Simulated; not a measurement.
# SbNi2Li3O6, LDA: a self-consistent calculation at fixed positions

Program: an electronic-structure code (development build), plane waves with its own PAW datasets. The cell is a slab in vacuum. It was generated, and needn't be a real material.

## Input

Lengths are in Å, energies in eV and positions fractional. Keys for the starting density, mixing and convergence are left out.

```yaml
crystal:
  lattice:
    - [4.960154, 0.0, 0.0]
    - [2.148133, 4.640135, 0.0]
    - [0.0, 0.0, 21.08116939]
  atoms:
    - { symbol: Sb, position: [0.678712, 0.283426, 0.59330331] }
    - { symbol: Ni, position: [0.002569, 0.662974, 0.58880767], spin: 2.0 }
    - { symbol: Ni, position: [0.302952, 0.062115, 0.59679656], spin: 2.0 }
    - { symbol: Li, position: [0.013643, 0.324285, 0.46122245] }
    - { symbol: Li, position: [0.716802, 0.965641, 0.47444532] }
    - { symbol: Li, position: [0.326919, 0.649807, 0.47977782] }
    - { symbol: O, position: [0.945118, 0.020392, 0.54742003] }
    - { symbol: O, position: [0.777819, 0.245687, 0.40816875] }
    - { symbol: O, position: [0.644208, 0.656981, 0.5335646] }
    - { symbol: O, position: [0.351777, 0.948509, 0.40320344] }
    - { symbol: O, position: [0.066734, 0.606054, 0.41228932] }
    - { symbol: O, position: [0.361375, 0.308631, 0.53008514] }
kpoints:
  mp_grid: { grid: [4, 4, 1], shift: [0.5, 0.5, 0.0] }
magnetization:
  spin_polarized: true
scf:
  occupations: { method: gaussian, width: 0.1599 }
hamiltonian:
  pseudopotentials: { kind: paw }
  xc: lda
efield:
  axis: 3
  dipole_correction: true
basis:
  ecutwfc: 420
```

## Result

- Free energy: -21804.4148 eV per cell, -1817.0346 eV per atom (its zero depends on the PAW datasets)
- Energy extrapolated to zero smearing: -21804.3531 eV per cell
- Valence electrons: 96
- k-points at the start of the run: 8
- Spin: collinear
- Total spin moment of the cell: about 6.0 μB

Electrons near each atom are the smooth valence density's integral over a sphere (radii in Å: Sb 1.40, Ni 1.38, Li 1.40, O 0.95). The spheres may overlap, only waves up to 11 Å⁻¹ are summed, and the values aren't ionic charges. The spin moments are the program's own, from other spheres that don't overlap.

| Atom | Electrons | Spin moment, μB |
|---|---|---|
| Sb 1 | 13.90 | 0.00 |
| Ni 2 | 17.44 | 0.84 |
| Ni 3 | 17.45 | 0.65 |
| Li 4 | 3.70 | 0.01 |
| Li 5 | 3.09 | 0.00 |
| Li 6 | 3.35 | 0.00 |
| O 7 | 5.86 | 0.05 |
| O 8 | 5.21 | 1.14 |
| O 9 | 5.53 | 0.14 |
| O 10 | 5.12 | 1.46 |
| O 11 | 5.23 | 1.10 |
| O 12 | 5.63 | 0.10 |

Long-wave Fourier components of the smooth valence density, as the integral over the cell of the density times exp(-iG·r), in electrons:

| h k l | d, Å | Re | Im |
|---|---|---|---|
| 0 0 1 | 21.081 | -83.2 | 20.5 |
| 0 0 2 | 10.541 | 49.7 | -33.9 |
| 0 0 3 | 7.027 | -8.30 | 36.4 |
| 0 0 4 | 5.270 | -26.7 | -28.5 |
| 0 1 0 | 4.640 | 5.08 | -5.09 |
| 0 1 1 | 4.532 | -1.37 | 6.48 |
| 0 1 -1 | 4.532 | -6.05 | 1.42 |
| 1 0 0 | 4.501 | 7.20 | -4.00 |
| 1 0 1 | 4.402 | -4.47 | 4.11 |
| 1 0 -1 | 4.402 | -7.76 | 1.77 |
| 0 1 2 | 4.247 | -3.19 | -5.26 |
| 0 1 -2 | 4.247 | 3.63 | 2.97 |
| 1 1 0 | 4.242 | -5.21 | 4.50 |
| 0 0 5 | 4.216 | 45.1 | 14.3 |

This state isn't known to be the ground state.
